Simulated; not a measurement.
# AuAgCs2Cl6, a composed functional: a self-consistent calculation at fixed positions

Program: an electronic-structure code (development build), plane waves with its own PAW datasets. The cell is a known structure type with other elements put in, at an estimated volume, with no exact symmetry. It was generated, and needn't be a real material.

## Input

Lengths are in Å, energies in eV and positions fractional. Keys for the starting density, mixing and convergence are left out.

```yaml
crystal:
  lattice:
    - [-0.05309004, 7.33244481, 0.00751263]
    - [7.39944482, -0.05309004, 0.01362841]
    - [3.66301184, 3.63407364, -5.49657833]
  atoms:
    - { symbol: Au, position: [0.99708, 0.005056, 0.99798] }
    - { symbol: Ag, position: [0.507329, 0.485034, 0.014705] }
    - { symbol: Cs, position: [0.745938, 0.267127, 0.490185] }
    - { symbol: Cs, position: [0.241267, 0.742318, 0.486125] }
    - { symbol: Cl, position: [0.292823, 0.271883, 0.422851] }
    - { symbol: Cl, position: [0.682501, 0.721717, 0.588362] }
    - { symbol: Cl, position: [0.206576, 0.209003, 0.006525] }
    - { symbol: Cl, position: [0.207927, 0.793205, 0.005346] }
    - { symbol: Cl, position: [0.806505, 0.803893, 0.951886] }
    - { symbol: Cl, position: [0.780129, 0.215172, 0.002525] }
kpoints:
  mp_grid: { grid: [3, 3, 3], shift: [0.5, 0.5, 0.0] }
magnetization:
  spin_polarized: false
scf:
  occupations: { method: fermi_dirac }
  lower_state_search: "off"
hamiltonian:
  pseudopotentials: { kind: paw }
  xc: { exchange: { slater: 0.32, b88: 0.68 }, correlation: pbe }
basis:
  ecutwfc: 420
```

## Result

- Free energy: -38226.2658 eV per cell, -3822.6266 eV per atom (its zero depends on the PAW datasets)
- Energy extrapolated to zero smearing: -38226.2656 eV per cell
- Valence electrons: 98
- k-points at the start of the run: 14
- Spin: not polarised

Electrons near each atom are the smooth valence density's integral over a sphere (radii in Å: Au 1.40, Ag 1.40, Cs 1.40, Cl 1.28). The spheres may overlap, only waves up to 11 Å⁻¹ are summed, and the values aren't ionic charges.

| Atom | Electrons |
|---|---|
| Au 1 | 18.27 |
| Ag 2 | 18.10 |
| Cs 3 | 6.67 |
| Cs 4 | 6.68 |
| Cl 5 | 6.26 |
| Cl 6 | 6.20 |
| Cl 7 | 6.32 |
| Cl 8 | 6.29 |
| Cl 9 | 6.25 |
| Cl 10 | 6.28 |

Long-wave Fourier components of the smooth valence density, as the integral over the cell of the density times exp(-iG·r), in electrons:

| h k l | d, Å | Re | Im |
|---|---|---|---|
| 0 1 0 | 6.152 | 3.18 | -2.32 |
| 0 1 1 | 6.131 | 1.01 | -0.24 |
| 1 0 0 | 6.109 | 2.09 | 0.73 |
| 1 0 1 | 6.097 | 1.59 | 2.89 |
| 0 0 1 | 5.507 | 32.7 | -0.70 |
| 1 -1 0 | 5.246 | 32.4 | -2.33 |
| 1 1 1 | 5.171 | 32.6 | -1.68 |
| 1 -1 1 | 3.801 | 28.4 | -0.57 |
| 1 -1 -1 | 3.796 | 30.7 | -2.73 |
| 1 1 0 | 3.777 | 30.3 | 0.53 |
| 1 1 2 | 3.762 | 28.9 | -2.57 |
| 0 2 1 | 3.699 | 28.9 | 1.06 |
| 2 0 1 | 3.666 | 28.5 | -0.41 |
| 0 1 -1 | 3.294 | 10.1 | -3.43 |

This state isn't known to be the ground state.
